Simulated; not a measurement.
# Ga4Ti2Er, PBE: a self-consistent calculation at fixed positions

Program: an electronic-structure code (development build), plane waves with its own PAW datasets. The cell matches entry 1524446 of the Crystallography Open Database, at 1.034 times its volume per atom.

## Input

Lengths are in Å, energies in eV and positions fractional. Keys for the starting density, mixing and convergence are left out.

```yaml
crystal:
  lattice:
    - [-3.39093957, 3.39093957, 2.76594683]
    - [3.39093957, -3.39093957, 2.76594683]
    - [3.39093957, 3.39093957, -2.76594683]
  atoms:
    - { symbol: Ga, position: [0.3, 0.3, 0.6] }
    - { symbol: Ga, position: [0.3, 0.7, 0.0] }
    - { symbol: Ga, position: [0.7, 0.7, 0.4] }
    - { symbol: Ga, position: [0.7, 0.3, 0.0] }
    - { symbol: Ti, position: [0.75, 0.25, 0.5] }
    - { symbol: Ti, position: [0.25, 0.75, 0.5] }
    - { symbol: Er, position: [0.0, 0.0, 0.0] }
kpoints:
  mp_grid: { grid: [4, 4, 4], shift: [0.5, 0.5, 0.5] }
magnetization:
  spin_polarized: true
scf:
  occupations: { method: gaussian, width: 0.1 }
hamiltonian:
  pseudopotentials: { kind: paw }
  xc: pbe
basis:
  ecutwfc: 420
```

## Result

- Free energy: -32222.1542 eV per cell, -4603.1649 eV per atom (its zero depends on the PAW datasets)
- Energy extrapolated to zero smearing: -32222.1302 eV per cell
- Valence electrons: 98
- k-points at the start of the run: 32 (the crystal's symmetry wasn't imposed)
- Spin: collinear
- Total spin moment of the cell: about 2.8 μB

Electrons near each atom are the smooth valence density's integral over a sphere (radii in Å: Ga 1.40, Ti 1.40, Er 1.40). The spheres may overlap, only waves up to 11 Å⁻¹ are summed, and the values aren't ionic charges. The spin moments are the program's own, from other spheres that don't overlap.

| Atom | Electrons | Spin moment, μB |
|---|---|---|
| Ga 1 | 12.15 | 0.00 |
| Ga 2 | 12.15 | 0.00 |
| Ga 3 | 12.15 | 0.00 |
| Ga 4 | 12.15 | 0.00 |
| Ti 5 | 10.86 | 0.09 |
| Ti 6 | 10.86 | 0.09 |
| Er 7 | 19.86 | 2.61 |

Long-wave Fourier components of the smooth valence density, as its integral over the cell times exp(-iG·r), in electrons:

| h k l | d, Å | Re | Im |
|---|---|---|---|
| 0 0 1 | 4.795 | 3.02 | 0.00 |
| 1 -1 0 | 4.795 | 3.02 | 0.00 |
| 0 1 0 | 4.287 | 4.29 | 0.00 |
| 0 1 -1 | 4.287 | 4.29 | 0.00 |
| 1 0 0 | 4.287 | 4.29 | 0.00 |
| 1 0 -1 | 4.287 | 4.29 | 0.00 |
| 1 -1 1 | 3.391 | 0.15 | 0.00 |
| 1 -1 -1 | 3.391 | 0.15 | 0.00 |
| 1 1 -1 | 2.766 | 35.2 | 0.00 |
| 0 1 -2 | 2.659 | 21.7 | 0.00 |
| 1 0 1 | 2.659 | 21.7 | 0.00 |
| 1 0 -2 | 2.659 | 21.7 | 0.00 |
| 2 -1 0 | 2.659 | 21.7 | 0.00 |
| 2 -1 -1 | 2.659 | 21.7 | 0.00 |

This state isn't known to be the ground state. An open f shell has many self-consistent states, and a run often ends in a higher one.
